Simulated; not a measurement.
# Y2O8Mg2, r2SCAN: a self-consistent calculation at fixed positions

Program: an electronic-structure code (development build), plane waves with its own PAW datasets. The cell is a known structure type with other elements put in, at an estimated volume. It was generated, and needn't be a real material.

## Input

Lengths are in Å, energies in eV and positions fractional. Keys for the starting density, mixing and convergence are left out.

```yaml
crystal:
  lattice:
    - [-3.351377, 3.389928, 3.559039]
    - [3.351377, -3.389928, 3.559039]
    - [3.351377, 3.389928, -3.559039]
  atoms:
    - { symbol: "Y", position: [0.2722, 0.25, 0.0222] }
    - { symbol: "Y", position: [0.7278, 0.75, 0.9778] }
    - { symbol: O, position: [0.272, 0.545, 0.317] }
    - { symbol: O, position: [0.728, 0.455, 0.683] }
    - { symbol: O, position: [0.728, 0.045, 0.273] }
    - { symbol: O, position: [0.272, 0.955, 0.727] }
    - { symbol: O, position: [0.188, 0.988, 0.2] }
    - { symbol: O, position: [0.288, 0.488, 0.8] }
    - { symbol: O, position: [0.812, 0.012, 0.8] }
    - { symbol: O, position: [0.712, 0.512, 0.2] }
    - { symbol: Mg, position: [0.5, 0.0, 0.5] }
    - { symbol: Mg, position: [0.0, 0.5, 0.5] }
kpoints:
  mp_grid: { grid: [4, 4, 4], shift: [0.5, 0.5, 0.5] }
magnetization:
  spin_polarized: false
scf:
  occupations: { method: fermi_dirac }
  lower_state_search: "off"
hamiltonian:
  pseudopotentials: { kind: paw }
  xc: r2scan
basis:
  ecutwfc: 500
```

## Result

- Free energy: -16119.4945 eV per cell, -1343.2912 eV per atom (its zero depends on the PAW datasets)
- Energy extrapolated to zero smearing: -16119.1479 eV per cell
- Valence electrons: 90
- k-points at the start of the run: 17
- Spin: not polarised

Electrons near each atom are the smooth valence density's integral over a sphere (radii in Å: Y 1.40, O 0.95, Mg 1.40). The spheres may overlap, only waves up to 11 Å⁻¹ are summed, and the values aren't ionic charges.

| Atom | Electrons |
|---|---|
| Y 1 | 9.49 |
| Y 2 | 9.49 |
| O 3 | 5.55 |
| O 4 | 5.55 |
| O 5 | 5.55 |
| O 6 | 5.55 |
| O 7 | 5.56 |
| O 8 | 5.56 |
| O 9 | 5.56 |
| O 10 | 5.56 |
| Mg 11 | 9.25 |
| Mg 12 | 9.25 |

Long-wave Fourier components of the smooth valence density, as its integral over the cell times exp(-iG·r), in electrons:

| h k l | d, Å | Re | Im |
|---|---|---|---|
| 0 1 -1 | 4.909 | 3.59 | 0.00 |
| 1 0 0 | 4.909 | -3.59 | 0.00 |
| 0 0 1 | 4.767 | -0.51 | 0.00 |
| 1 -1 0 | 4.767 | -0.51 | 0.00 |
| 1 1 -1 | 3.559 | 2.51 | 0.00 |
| 1 -1 1 | 3.390 | 29.2 | 0.00 |
| 1 -1 -1 | 3.351 | 29.6 | 0.00 |
| 1 1 0 | 2.852 | -13.7 | 0.00 |
| 0 2 -1 | 2.852 | -13.7 | 0.00 |
| 1 1 -2 | 2.852 | -13.7 | 0.00 |
| 2 0 -1 | 2.852 | -13.7 | 0.00 |
| 0 1 -2 | 2.784 | 0.69 | 0.00 |
| 1 0 1 | 2.784 | -0.69 | 0.00 |
| 1 -2 1 | 2.784 | 0.69 | 0.00 |

This state isn't known to be the ground state.
